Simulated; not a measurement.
# TlClO4Os4Gd2, r2SCAN: a self-consistent calculation at fixed positions

Program: an electronic-structure code (development build), plane waves with its own PAW datasets. The cell is a stack of two films. It was generated, and needn't be a real material.

## Input

Lengths are in Å, energies in eV and positions fractional. Keys for the starting density, mixing and convergence are left out.

```yaml
crystal:
  lattice:
    - [5.401423, 0.012271, 0.056805]
    - [2.690085, -4.767603, 0.003941]
    - [0.102251, 0.050844, 9.856319]
  atoms:
    - { symbol: Tl, position: [0.9103, 0.484961, 0.090071] }
    - { symbol: Cl, position: [0.559657, 0.146832, 0.299387] }
    - { symbol: O, position: [0.722941, 0.34567, 0.357293] }
    - { symbol: O, position: [0.575702, 0.109312, 0.137196] }
    - { symbol: O, position: [0.236088, 0.295556, 0.373771] }
    - { symbol: O, position: [0.717142, 0.831971, 0.385549] }
    - { symbol: Os, position: [0.629987, 0.145527, 0.871381] }
    - { symbol: Os, position: [0.433541, 0.992235, 0.637984] }
    - { symbol: Os, position: [0.133756, 0.153556, 0.856519] }
    - { symbol: Os, position: [0.638512, 0.64911, 0.870661] }
    - { symbol: Gd, position: [0.826476, 0.276111, 0.575982] }
    - { symbol: Gd, position: [0.107746, 0.66059, 0.694301] }
kpoints:
  mp_grid: { grid: [4, 4, 2], shift: [0.0, 0.5, 0.5] }
magnetization:
  spin_polarized: false
scf:
  occupations: { method: fermi_dirac, width: 0.0102 }
hamiltonian:
  pseudopotentials: { kind: paw }
  xc: r2scan
basis:
  ecutwfc: 500
```

## Result

- Free energy: -79065.6644 eV per cell, -6588.8054 eV per atom (its zero depends on the PAW datasets)
- Energy extrapolated to zero smearing: -79065.6624 eV per cell
- Valence electrons: 144
- k-points at the start of the run: 16
- Spin: not polarised

Electrons near each atom are the smooth valence density's integral over a sphere (radii in Å: Tl 1.40, Cl 1.28, O 0.95, Os 1.40, Gd 1.40). The spheres may overlap, only waves up to 11 Å⁻¹ are summed, and the values aren't ionic charges.

| Atom | Electrons |
|---|---|
| Tl 1 | 11.25 |
| Cl 2 | 7.45 |
| O 3 | 5.58 |
| O 4 | 5.65 |
| O 5 | 5.58 |
| O 6 | 5.52 |
| Os 7 | 14.60 |
| Os 8 | 14.70 |
| Os 9 | 14.81 |
| Os 10 | 14.77 |
| Gd 11 | 15.91 |
| Gd 12 | 15.86 |

Long-wave Fourier components of the smooth valence density, as its integral over the cell times exp(-iG·r), in electrons:

| h k l | d, Å | Re | Im |
|---|---|---|---|
| 0 0 1 | 9.854 | -0.41 | 39.2 |
| 0 0 2 | 4.927 | -10.6 | 9.39 |
| 0 1 0 | 4.774 | 5.69 | -24.6 |
| 1 0 0 | 4.709 | -5.03 | 22.5 |
| 1 1 0 | 4.692 | -18.7 | -8.22 |
| 0 1 -1 | 4.313 | 3.71 | -5.32 |
| 1 0 1 | 4.288 | 7.83 | 7.47 |
| 0 1 1 | 4.279 | -11.7 | 10.4 |
| 1 1 1 | 4.258 | 0.92 | 0.68 |
| 1 1 -1 | 4.215 | -17.2 | -9.51 |
| 1 0 -1 | 4.211 | -11.8 | 0.49 |
| 0 1 -2 | 3.446 | -11.9 | -12.4 |
| 1 0 2 | 3.445 | -4.56 | 0.18 |
| 1 1 2 | 3.420 | 7.58 | -15.2 |

This state isn't known to be the ground state.
